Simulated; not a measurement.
# Mn2O4, PBE +U: a self-consistent calculation at fixed positions

Program: an electronic-structure code (development build), plane waves with its own PAW datasets. The cell is a known structure type with other elements put in, at an estimated volume. It was generated, and needn't be a real material.

## Input

Lengths are in Å, energies in eV and positions fractional. Keys for the starting density, mixing and convergence are left out.

```yaml
crystal:
  lattice:
    - [4.52424838, 0.0, 0.0]
    - [0.0, 4.52424838, 0.0]
    - [0.0, 0.0, 2.97402226]
  atoms:
    - { symbol: Mn, position: [0.0, 0.0, 0.0], spin: 3.0 }
    - { symbol: Mn, position: [0.5, 0.5, 0.5], spin: 3.0 }
    - { symbol: O, position: [0.304, 0.304, 0.0] }
    - { symbol: O, position: [0.696, 0.696, 0.0] }
    - { symbol: O, position: [0.804, 0.196, 0.5] }
    - { symbol: O, position: [0.196, 0.804, 0.5] }
kpoints:
  mp_grid: { grid: [4, 4, 6], shift: [0.0, 0.0, 0.0] }
magnetization:
  spin_polarized: true
scf:
  occupations: { method: fermi_dirac }
hamiltonian:
  pseudopotentials: { kind: paw }
  xc: pbe
  hubbard:
    projectors: all-electron-ortho-atomic
    sites: [{ species: Mn, l: d, u_eff: 3.11 }]
basis:
  ecutwfc: 420
```

## Result

- Free energy: -10063.1665 eV per cell, -1677.1944 eV per atom (its zero depends on the PAW datasets)
- Energy extrapolated to zero smearing: -10063.1394 eV per cell
- Valence electrons: 54
- k-points at the start of the run: 24
- Spin: collinear
- Total spin moment of the cell: about 6.0 μB

Electrons near each atom are the smooth valence density's integral over a sphere (radii in Å: Mn 1.40, O 0.95). The spheres may overlap, only waves up to 11 Å⁻¹ are summed, and the values aren't ionic charges. The spin moments are the program's own, from other spheres that don't overlap.

| Atom | Electrons | Spin moment, μB |
|---|---|---|
| Mn 1 | 15.26 | 2.82 |
| Mn 2 | 15.26 | 2.82 |
| O 3 | 5.67 | -0.10 |
| O 4 | 5.67 | -0.10 |
| O 5 | 5.67 | -0.10 |
| O 6 | 5.67 | -0.10 |

Long-wave Fourier components of the smooth valence density, as its integral over the cell times exp(-iG·r), in electrons:

| h k l | d, Å | Re | Im |
|---|---|---|---|
| 1 1 0 | 3.199 | 22.9 | 0.00 |
| 1 -1 0 | 3.199 | 22.9 | 0.00 |
| 0 1 1 | 2.485 | 12.8 | 0.00 |
| 0 1 -1 | 2.485 | 12.8 | 0.00 |
| 1 0 1 | 2.485 | 12.8 | 0.00 |
| 1 0 -1 | 2.485 | 12.8 | 0.00 |
| 0 2 0 | 2.262 | 5.88 | 0.00 |
| 2 0 0 | 2.262 | 5.88 | 0.00 |
| 1 1 1 | 2.178 | -12.0 | 0.00 |
| 1 1 -1 | 2.178 | -12.0 | 0.00 |
| 1 -1 1 | 2.178 | 12.0 | 0.00 |
| 1 -1 -1 | 2.178 | 12.0 | 0.00 |
| 1 2 0 | 2.023 | 7.26 | 0.00 |
| 1 -2 0 | 2.023 | -7.26 | 0.00 |

This state isn't known to be the ground state.
